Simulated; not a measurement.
# Ba2Al2Ge2H2, r2SCAN: a self-consistent calculation at fixed positions

Program: an electronic-structure code (development build), plane waves with its own PAW datasets. The cell is strained, with displaced atoms. It was generated, and needn't be a real material.

## Input

Lengths are in Å, energies in eV and positions fractional. Keys for the starting density, mixing and convergence are left out.

```yaml
crystal:
  lattice:
    - [6.797793, 3.968981, 0.116825]
    - [-2.144844, 3.759252, -0.030784]
    - [0.088604, 0.008481, 5.026572]
  atoms:
    - { symbol: Ba, position: [0.003962, 0.024569, 0.999331] }
    - { symbol: Ba, position: [0.483962, 0.506501, 0.998859] }
    - { symbol: Al, position: [0.326576, 0.003823, 0.531908] }
    - { symbol: Al, position: [0.833282, 0.470339, 0.531961] }
    - { symbol: Ge, position: [0.174783, 0.488934, 0.449102] }
    - { symbol: Ge, position: [0.650498, 0.00484, 0.450487] }
    - { symbol: H, position: [0.323842, 0.988461, 0.886374] }
    - { symbol: H, position: [0.833266, 0.506704, 0.870959] }
kpoints:
  mp_grid: { grid: [3, 4, 4], shift: [0.5, 0.0, 0.0] }
magnetization:
  spin_polarized: false
scf:
  occupations: { method: fermi_dirac, width: 0.0381 }
  lower_state_search: "off"
hamiltonian:
  pseudopotentials: { kind: paw }
  xc: r2scan
basis:
  ecutwfc: 500
```

## Result

- Free energy: -21652.0642 eV per cell, -2706.5080 eV per atom (its zero depends on the PAW datasets)
- Energy extrapolated to zero smearing: -21652.0642 eV per cell
- Valence electrons: 56
- k-points at the start of the run: 26
- Spin: not polarised

Electrons near each atom are the smooth valence density's integral over a sphere (radii in Å: Ba 1.40, Al 1.40, Ge 1.40, H 0.66). The spheres may overlap, only waves up to 11 Å⁻¹ are summed, and the values aren't ionic charges.

| Atom | Electrons |
|---|---|
| Ba 1 | 7.39 |
| Ba 2 | 7.40 |
| Al 3 | 2.18 |
| Al 4 | 2.07 |
| Ge 5 | 13.09 |
| Ge 6 | 13.02 |
| H 7 | 0.69 |
| H 8 | 0.70 |

Long-wave Fourier components of the smooth valence density, as its integral over the cell times exp(-iG·r), in electrons:

| h k l | d, Å | Re | Im |
|---|---|---|---|
| 1 0 0 | 7.868 | -1.57 | -2.15 |
| 0 0 1 | 5.024 | -12.0 | -5.52 |
| 0 1 0 | 4.327 | -0.02 | -1.99 |
| 1 0 1 | 4.296 | 1.02 | 0.56 |
| 1 0 -1 | 4.176 | 1.79 | -0.36 |
| 2 0 0 | 3.934 | -2.24 | -15.7 |
| 1 1 0 | 3.808 | -3.87 | 14.7 |
| 1 -1 0 | 3.775 | -3.38 | 17.0 |
| 0 1 -1 | 3.303 | 0.32 | 0.72 |
| 0 1 1 | 3.255 | -0.38 | 0.76 |
| 2 0 1 | 3.145 | 9.28 | 19.4 |
| 1 -1 1 | 3.059 | 22.8 | -12.7 |
| 2 0 -1 | 3.052 | 21.8 | 14.9 |
| 1 1 1 | 3.038 | 23.2 | -13.4 |

This state isn't known to be the ground state.
